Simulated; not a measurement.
# O6TiBa2, PBE +U: a self-consistent calculation at fixed positions

Program: an electronic-structure code (development build), plane waves with its own PAW datasets. The cell is a known structure type with other elements put in, then strained and with its atoms displaced. It was generated, and needn't be a real material.

## Input

Lengths are in Å, energies in eV and positions fractional. Keys for the starting density, mixing and convergence are left out.

```yaml
crystal:
  lattice:
    - [5.551056, 0.005947, -0.0077]
    - [-2.770378, 4.830567, -0.010753]
    - [-0.006273, -0.013737, 4.544591]
  atoms:
    - { symbol: O, position: [0.182779, 0.853917, 0.2445] }
    - { symbol: O, position: [0.15859, 0.312827, 0.23925] }
    - { symbol: O, position: [0.691715, 0.860936, 0.248367] }
    - { symbol: O, position: [0.818672, 0.154826, 0.744127] }
    - { symbol: O, position: [0.320922, 0.169383, 0.770128] }
    - { symbol: O, position: [0.836434, 0.685528, 0.769801] }
    - { symbol: Ti, position: [0.000107, 0.006194, 0.997198], spin: 0.3 }
    - { symbol: Ba, position: [0.333524, 0.672378, 0.689517] }
    - { symbol: Ba, position: [0.669866, 0.333887, 0.30731] }
kpoints:
  mp_grid: { grid: [4, 4, 4], shift: [0.0, 0.0, 0.0] }
magnetization:
  spin_polarized: true
scf:
  occupations: { method: fermi_dirac }
hamiltonian:
  pseudopotentials: { kind: paw }
  xc: pbe
  hubbard:
    projectors: all-electron-ortho-atomic
    sites: [{ species: Ti, l: d, u_eff: 2.58 }]
    double_counting: amf
basis:
  ecutwfc: 420
```

## Result

- Free energy: -17805.3721 eV per cell, -1978.3747 eV per atom (its zero depends on the PAW datasets)
- Energy extrapolated to zero smearing: -17805.2852 eV per cell
- Valence electrons: 68
- k-points at the start of the run: 36
- Spin: collinear
- Total spin moment of the cell: about -4.0 μB

Electrons near each atom are the smooth valence density's integral over a sphere (radii in Å: O 0.95, Ti 1.40, Ba 1.40). The spheres may overlap, only waves up to 11 Å⁻¹ are summed, and the values aren't ionic charges. The spin moments are the program's own, from other spheres that don't overlap.

| Atom | Electrons | Spin moment, μB |
|---|---|---|
| O 1 | 5.51 | -0.65 |
| O 2 | 5.56 | -0.56 |
| O 3 | 5.54 | -0.62 |
| O 4 | 5.52 | -0.63 |
| O 5 | 5.55 | -0.58 |
| O 6 | 5.56 | -0.54 |
| Ti 7 | 12.74 | 0.09 |
| Ba 8 | 7.44 | -0.01 |
| Ba 9 | 7.45 | -0.01 |

Eigenvalues of the Hubbard occupation matrices (spin up; spin down):

- Ti 7 3d: 0.21 0.22 0.23 0.32 0.34; 0.16 0.18 0.19 0.29 0.31

Long-wave Fourier components of the smooth valence density, as its integral over the cell times exp(-iG·r), in electrons:

| h k l | d, Å | Re | Im |
|---|---|---|---|
| 0 1 0 | 4.833 | 11.5 | -1.03 |
| 1 0 0 | 4.818 | 9.19 | 0.31 |
| 1 -1 0 | 4.809 | 9.49 | 0.55 |
| 0 0 1 | 4.545 | 6.57 | 0.06 |
| 0 1 -1 | 3.321 | 9.17 | 0.36 |
| 1 0 -1 | 3.315 | 10.7 | -0.17 |
| 1 -1 1 | 3.304 | 11.1 | -0.30 |
| 1 -1 -1 | 3.302 | 9.22 | -1.10 |
| 0 1 1 | 3.301 | 9.16 | -1.09 |
| 1 0 1 | 3.297 | 8.06 | -0.86 |
| 1 1 0 | 2.789 | 4.43 | 0.23 |
| 1 -2 0 | 2.784 | 4.40 | 1.50 |
| 2 -1 0 | 2.776 | 4.43 | 0.18 |
| 0 2 0 | 2.417 | -6.45 | 0.20 |

This state isn't known to be the ground state.
